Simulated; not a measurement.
# Rb3LuSi2, PBE: a self-consistent calculation at fixed positions

Program: an electronic-structure code (development build), plane waves with its own PAW datasets. The cell is a known structure type with other elements put in, at an estimated volume. It was generated, and needn't be a real material.

## Input

Lengths are in Å, energies in eV and positions fractional. Keys for the starting density, mixing and convergence are left out.

```yaml
crystal:
  lattice:
    - [3.619746, 6.269582, 0.0]
    - [-3.619746, 6.269582, 0.0]
    - [0.0, 0.0, 4.014398]
  atoms:
    - { symbol: Rb, position: [0.5, 0.5, 0.5] }
    - { symbol: Rb, position: [0.5, 0.0, 0.5] }
    - { symbol: Rb, position: [0.0, 0.5, 0.5] }
    - { symbol: Lu, position: [0.0, 0.0, 0.0] }
    - { symbol: Si, position: [0.3333, 0.3334, 0.0] }
    - { symbol: Si, position: [0.6666, 0.6667, 0.0] }
kpoints:
  mp_grid: { grid: [3, 3, 5], shift: [0.0, 0.0, 0.0] }
magnetization:
  spin_polarized: false
scf:
  occupations: { method: tetrahedron }
  lower_state_search: "off"
hamiltonian:
  pseudopotentials: { kind: paw }
  xc: pbe
basis:
  ecutwfc: 420
```

## Result

- Free energy: -25797.1233 eV per cell, -4299.5206 eV per atom (its zero depends on the PAW datasets)
- Valence electrons: 60
- k-points at the start of the run: 12
- Spin: not polarised

Electrons near each atom are the smooth valence density's integral over a sphere (radii in Å: Rb 1.40, Lu 1.40, Si 1.40). The spheres may overlap, only waves up to 11 Å⁻¹ are summed, and the values aren't ionic charges.

| Atom | Electrons |
|---|---|
| Rb 1 | 7.63 |
| Rb 2 | 7.63 |
| Rb 3 | 7.63 |
| Lu 4 | 22.56 |
| Si 5 | 3.09 |
| Si 6 | 3.09 |

Long-wave Fourier components of the smooth valence density, as its integral over the cell times exp(-iG·r), in electrons:

| h k l | d, Å | Re | Im |
|---|---|---|---|
| 0 1 0 | 6.270 | 12.0 | 0.00 |
| 1 0 0 | 6.270 | 12.0 | 0.00 |
| 1 1 0 | 6.270 | 12.0 | 0.00 |
| 0 0 1 | 4.014 | 7.08 | 0.00 |
| 1 -1 0 | 3.620 | 17.0 | 0.00 |
| 1 2 0 | 3.620 | 17.0 | 0.00 |
| 2 1 0 | 3.620 | 17.0 | 0.00 |
| 0 1 1 | 3.381 | 21.4 | 0.00 |
| 0 1 -1 | 3.381 | 21.4 | 0.00 |
| 1 0 1 | 3.381 | 21.4 | 0.00 |
| 1 0 -1 | 3.381 | 21.4 | 0.00 |
| 1 1 1 | 3.381 | 21.4 | 0.00 |
| 1 1 -1 | 3.381 | 21.4 | 0.00 |
| 0 2 0 | 3.135 | 29.5 | 0.00 |

This state isn't known to be the ground state.
